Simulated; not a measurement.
# K2F6RhNa, PBE: a self-consistent calculation at fixed positions

Program: an electronic-structure code (development build), plane waves with its own PAW datasets. The cell is a slab in vacuum. It was generated, and needn't be a real material.

## Input

Lengths are in Å, energies in eV and positions fractional. Keys for the starting density, mixing and convergence are left out.

```yaml
crystal:
  lattice:
    - [5.888961, 0.0, 0.0]
    - [0.069637, -5.929243, 0.0]
    - [0.0, 0.0, 11.798173]
  atoms:
    - { symbol: K, position: [0.628339, 0.106314, 0.091642] }
    - { symbol: K, position: [0.131578, 0.61243, 0.096309] }
    - { symbol: F, position: [0.847315, 0.375315, 0.270306] }
    - { symbol: F, position: [0.11863, 0.123985, 0.086457] }
    - { symbol: F, position: [0.395474, 0.856313, 0.271422] }
    - { symbol: F, position: [0.609118, 0.614112, 0.099499] }
    - { symbol: F, position: [0.861064, 0.859167, 0.272712] }
    - { symbol: F, position: [0.387935, 0.389984, 0.277281] }
    - { symbol: Rh, position: [0.612244, 0.61688, 0.270276] }
    - { symbol: Na, position: [0.134763, 0.122675, 0.279582] }
kpoints:
  mp_grid: { grid: [3, 3, 1], shift: [0.0, 0.5, 0.0] }
magnetization:
  spin_polarized: false
scf:
  occupations: { method: fermi_dirac }
  lower_state_search: "off"
hamiltonian:
  pseudopotentials: { kind: paw }
  xc: pbe
basis:
  ecutwfc: 420
```

## Result

- Free energy: -15819.6567 eV per cell, -1581.9657 eV per atom (its zero depends on the PAW datasets)
- Energy extrapolated to zero smearing: -15819.5890 eV per cell
- Valence electrons: 86
- k-points at the start of the run: 5
- Spin: not polarised

Electrons near each atom are the smooth valence density's integral over a sphere (radii in Å: K 1.40, F 0.96, Rh 1.40, Na 1.40). The spheres may overlap, only waves up to 11 Å⁻¹ are summed, and the values aren't ionic charges.

| Atom | Electrons |
|---|---|
| K 1 | 7.79 |
| K 2 | 7.79 |
| F 3 | 6.69 |
| F 4 | 6.65 |
| F 5 | 6.73 |
| F 6 | 6.65 |
| F 7 | 6.67 |
| F 8 | 6.72 |
| Rh 9 | 16.53 |
| Na 10 | 8.44 |

Long-wave Fourier components of the smooth valence density, as its integral over the cell times exp(-iG·r), in electrons:

| h k l | d, Å | Re | Im |
|---|---|---|---|
| 0 0 1 | 11.798 | 18.0 | -69.5 |
| 0 1 0 | 5.929 | -6.52 | 5.40 |
| 0 0 2 | 5.899 | -36.5 | -12.0 |
| 1 0 0 | 5.889 | -8.19 | 5.13 |
| 0 1 1 | 5.298 | 6.71 | 5.97 |
| 0 1 -1 | 5.298 | -4.81 | -7.56 |
| 1 0 1 | 5.269 | 6.24 | 7.23 |
| 1 0 -1 | 5.269 | -4.56 | -8.83 |
| 1 1 0 | 4.203 | 2.76 | -20.1 |
| 0 1 2 | 4.182 | 6.26 | -6.53 |
| 0 1 -2 | 4.182 | 6.88 | -5.25 |
| 1 0 2 | 4.168 | 6.60 | -6.68 |
| 1 0 -2 | 4.168 | 7.85 | -4.47 |
| 1 -1 0 | 4.154 | 20.5 | 2.30 |

This state isn't known to be the ground state.
